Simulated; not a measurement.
# NbNaO3, PBE: a self-consistent calculation at fixed positions

Program: an electronic-structure code (development build), plane waves with its own PAW datasets. The cell is strained, with displaced atoms. It was generated, and needn't be a real material.

## Input

Lengths are in Å, energies in eV and positions fractional. Keys for the starting density, mixing and convergence are left out.

```yaml
crystal:
  lattice:
    - [3.799748, -0.001814, 0.014558]
    - [-0.001814, 3.809713, -0.014455]
    - [0.014558, -0.014455, 3.817593]
  atoms:
    - { symbol: Nb, position: [0.485477, 0.499329, 0.529047] }
    - { symbol: Na, position: [0.035111, 0.999513, 0.023162] }
    - { symbol: O, position: [0.497635, 0.494343, 0.010724] }
    - { symbol: O, position: [0.982086, 0.565107, 0.506214] }
    - { symbol: O, position: [0.505079, 0.0043, 0.482283] }
kpoints:
  mp_grid: { grid: [5, 5, 5], shift: [0.0, 0.0, 0.0] }
magnetization:
  spin_polarized: false
scf:
  occupations: { method: fermi_dirac }
  lower_state_search: "off"
hamiltonian:
  pseudopotentials: { kind: paw }
  xc: pbe
basis:
  ecutwfc: 420
```

## Result

- Free energy: -7745.2889 eV per cell, -1549.0578 eV per atom (its zero depends on the PAW datasets)
- Energy extrapolated to zero smearing: -7745.2889 eV per cell
- Valence electrons: 40
- k-points at the start of the run: 63
- Spin: not polarised

Electrons near each atom are the smooth valence density's integral over a sphere (radii in Å: Nb 1.40, Na 1.40, O 0.95). The spheres may overlap, only waves up to 11 Å⁻¹ are summed, and the values aren't ionic charges.

| Atom | Electrons |
|---|---|
| Nb 1 | 12.75 |
| Na 2 | 8.31 |
| O 3 | 5.87 |
| O 4 | 5.85 |
| O 5 | 5.86 |

Long-wave Fourier components of the smooth valence density, as the integral over the cell of the density times exp(-iG·r), in electrons:

| h k l | d, Å | Re | Im |
|---|---|---|---|
| 0 0 1 | 3.817 | -6.02 | -0.26 |
| 0 1 0 | 3.810 | -5.66 | 1.70 |
| 1 0 0 | 3.800 | -6.24 | -1.68 |
| 0 1 -1 | 2.707 | 7.64 | 0.71 |
| 1 0 1 | 2.703 | 7.59 | -2.60 |
| 1 -1 0 | 2.692 | 8.38 | -3.09 |
| 1 1 0 | 2.689 | 8.01 | 0.90 |
| 0 1 1 | 2.686 | 7.43 | -3.99 |
| 1 0 -1 | 2.683 | 7.77 | -0.44 |
| 1 -1 1 | 2.211 | 10.9 | 0.06 |
| 1 1 1 | 2.199 | 11.1 | -2.64 |
| 1 1 -1 | 2.198 | 11.6 | -2.69 |
| 1 -1 -1 | 2.189 | 11.2 | -0.03 |
| 0 0 2 | 1.909 | 16.6 | -2.65 |

This state isn't known to be the ground state.
